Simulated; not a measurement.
# SnCl6Tl2, revPBE: a self-consistent calculation at fixed positions

Program: an electronic-structure code (development build), plane waves with its own PAW datasets. The cell is a crystal's, with a point defect. It was generated, and needn't be a real material.

## Input

Lengths are in Å, energies in eV and positions fractional. Keys for the starting density, mixing and convergence are left out.

```yaml
crystal:
  lattice:
    - [-0.007187, 4.97573, 4.97782]
    - [4.971821, 0.001342, 4.96929]
    - [4.974526, 4.969905, -0.001362]
  atoms:
    - { symbol: Sn, position: [0.009096, 0.983184, 0.002093] }
    - { symbol: Cl, position: [0.237262, 0.265632, 0.246834] }
    - { symbol: Tl, position: [0.764522, 0.741651, 0.744145] }
    - { symbol: Tl, position: [0.776634, 0.247086, 0.220057] }
    - { symbol: Cl, position: [0.261238, 0.745198, 0.255338] }
    - { symbol: Cl, position: [0.221914, 0.76969, 0.748508] }
    - { symbol: Cl, position: [0.739781, 0.212755, 0.775259] }
    - { symbol: Cl, position: [0.215101, 0.235721, 0.760318] }
    - { symbol: Cl, position: [0.774176, 0.757387, 0.257835] }
kpoints:
  mp_grid: { grid: [3, 3, 3], shift: [0.5, 0.5, 0.5] }
magnetization:
  spin_polarized: false
scf:
  occupations: { method: fermi_dirac, width: 0.05 }
  lower_state_search: "off"
hamiltonian:
  pseudopotentials: { kind: paw }
  xc: revpbe
total_charge: 2
basis:
  ecutwfc: 420
```

## Result

- Free energy: -35444.5428 eV per cell, -3938.2825 eV per atom (its zero depends on the PAW datasets)
- Energy extrapolated to zero smearing: -35444.4852 eV per cell
- Valence electrons: 80
- k-points at the start of the run: 14
- Spin: not polarised

Electrons near each atom are the smooth valence density's integral over a sphere (radii in Å: Sn 1.40, Cl 1.28, Tl 1.40). The spheres may overlap, only waves up to 11 Å⁻¹ are summed, and the values aren't ionic charges.

| Atom | Electrons |
|---|---|
| Sn 1 | 12.57 |
| Cl 2 | 5.79 |
| Tl 3 | 11.03 |
| Tl 4 | 11.17 |
| Cl 5 | 6.05 |
| Cl 6 | 6.10 |
| Cl 7 | 6.06 |
| Cl 8 | 6.17 |
| Cl 9 | 6.15 |

Long-wave Fourier components of the smooth valence density, as its integral over the cell times exp(-iG·r), in electrons:

| h k l | d, Å | Re | Im |
|---|---|---|---|
| 1 0 0 | 5.752 | 17.1 | 8.65 |
| 0 0 1 | 5.743 | 14.0 | 0.09 |
| 1 1 1 | 5.741 | 13.2 | -8.96 |
| 0 1 0 | 5.739 | 13.3 | 1.49 |
| 0 1 1 | 4.977 | 2.33 | -0.97 |
| 1 1 0 | 4.974 | 10.8 | 0.61 |
| 1 0 1 | 4.972 | 10.5 | 1.28 |
| 1 0 -1 | 3.522 | 9.58 | 0.96 |
| 2 1 1 | 3.519 | 17.1 | -1.11 |
| 1 -1 0 | 3.519 | 9.10 | -0.31 |
| 1 1 2 | 3.516 | 8.92 | -1.59 |
| 1 2 1 | 3.515 | 9.01 | 2.20 |
| 0 1 -1 | 3.514 | 16.6 | -3.70 |
| 1 -1 -1 | 3.003 | 3.31 | -7.58 |

This state isn't known to be the ground state.
